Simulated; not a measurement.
# ReAg2Cl6, r2SCAN: a self-consistent calculation at fixed positions

Program: an electronic-structure code (development build), plane waves with its own PAW datasets. The cell is strained, with displaced atoms. It was generated, and needn't be a real material.

## Input

Lengths are in Å, energies in eV and positions fractional. Keys for the starting density, mixing and convergence are left out.

```yaml
crystal:
  lattice:
    - [6.666937, 0.000408, -0.035897]
    - [-3.333115, 5.807592, 0.072305]
    - [-3.363807, 1.988981, 5.49608]
  atoms:
    - { symbol: Re, position: [0.490229, 0.492889, 0.512233] }
    - { symbol: Ag, position: [0.764274, 0.241851, 0.28218] }
    - { symbol: Ag, position: [0.236477, 0.775077, 0.704936] }
    - { symbol: Cl, position: [0.383484, 0.266233, 0.258915] }
    - { symbol: Cl, position: [0.731624, 0.836278, 0.275699] }
    - { symbol: Cl, position: [0.158036, 0.639147, 0.247502] }
    - { symbol: Cl, position: [0.615648, 0.756868, 0.717001] }
    - { symbol: Cl, position: [0.265897, 0.162106, 0.72319] }
    - { symbol: Cl, position: [0.835643, 0.372409, 0.717826] }
kpoints:
  mp_grid: { grid: [4, 4, 4], shift: [0.0, 0.0, 0.0] }
magnetization:
  spin_polarized: false
scf:
  occupations: { method: fermi_dirac, width: 0.0248 }
  lower_state_search: "off"
hamiltonian:
  pseudopotentials: { kind: paw }
  xc: r2scan
basis:
  ecutwfc: 500
```

## Result

- Free energy: -32595.2463 eV per cell, -3621.6940 eV per atom (its zero depends on the PAW datasets)
- Energy extrapolated to zero smearing: -32595.2345 eV per cell
- Valence electrons: 95
- k-points at the start of the run: 36
- Spin: not polarised

Electrons near each atom are the smooth valence density's integral over a sphere (radii in Å: Re 1.40, Ag 1.40, Cl 1.28). The spheres may overlap, only waves up to 11 Å⁻¹ are summed, and the values aren't ionic charges.

| Atom | Electrons |
|---|---|
| Re 1 | 13.77 |
| Ag 2 | 17.86 |
| Ag 3 | 17.85 |
| Cl 4 | 6.23 |
| Cl 5 | 6.27 |
| Cl 6 | 6.26 |
| Cl 7 | 6.26 |
| Cl 8 | 6.37 |
| Cl 9 | 6.28 |

Long-wave Fourier components of the smooth valence density, as its integral over the cell times exp(-iG·r), in electrons:

| h k l | d, Å | Re | Im |
|---|---|---|---|
| 1 -1 -1 | 5.484 | -12.4 | -1.00 |
| 0 0 1 | 5.459 | -24.4 | 0.27 |
| 1 0 0 | 5.453 | -12.9 | -0.61 |
| 0 1 0 | 5.441 | -10.7 | -0.38 |
| 0 1 1 | 4.780 | -14.1 | 0.65 |
| 1 0 -1 | 4.723 | -13.8 | 1.52 |
| 1 -1 0 | 4.681 | -14.4 | -1.38 |
| 1 -1 -2 | 3.372 | 31.6 | 0.05 |
| 1 1 0 | 3.348 | 25.9 | -0.31 |
| 1 -2 -1 | 3.347 | 25.8 | 1.82 |
| 1 0 1 | 3.341 | 31.0 | -0.35 |
| 2 -1 -1 | 3.333 | 24.5 | 1.79 |
| 0 1 -1 | 3.317 | 29.3 | -1.65 |
| 1 -2 -2 | 2.882 | -26.4 | -0.49 |

This state isn't known to be the ground state.
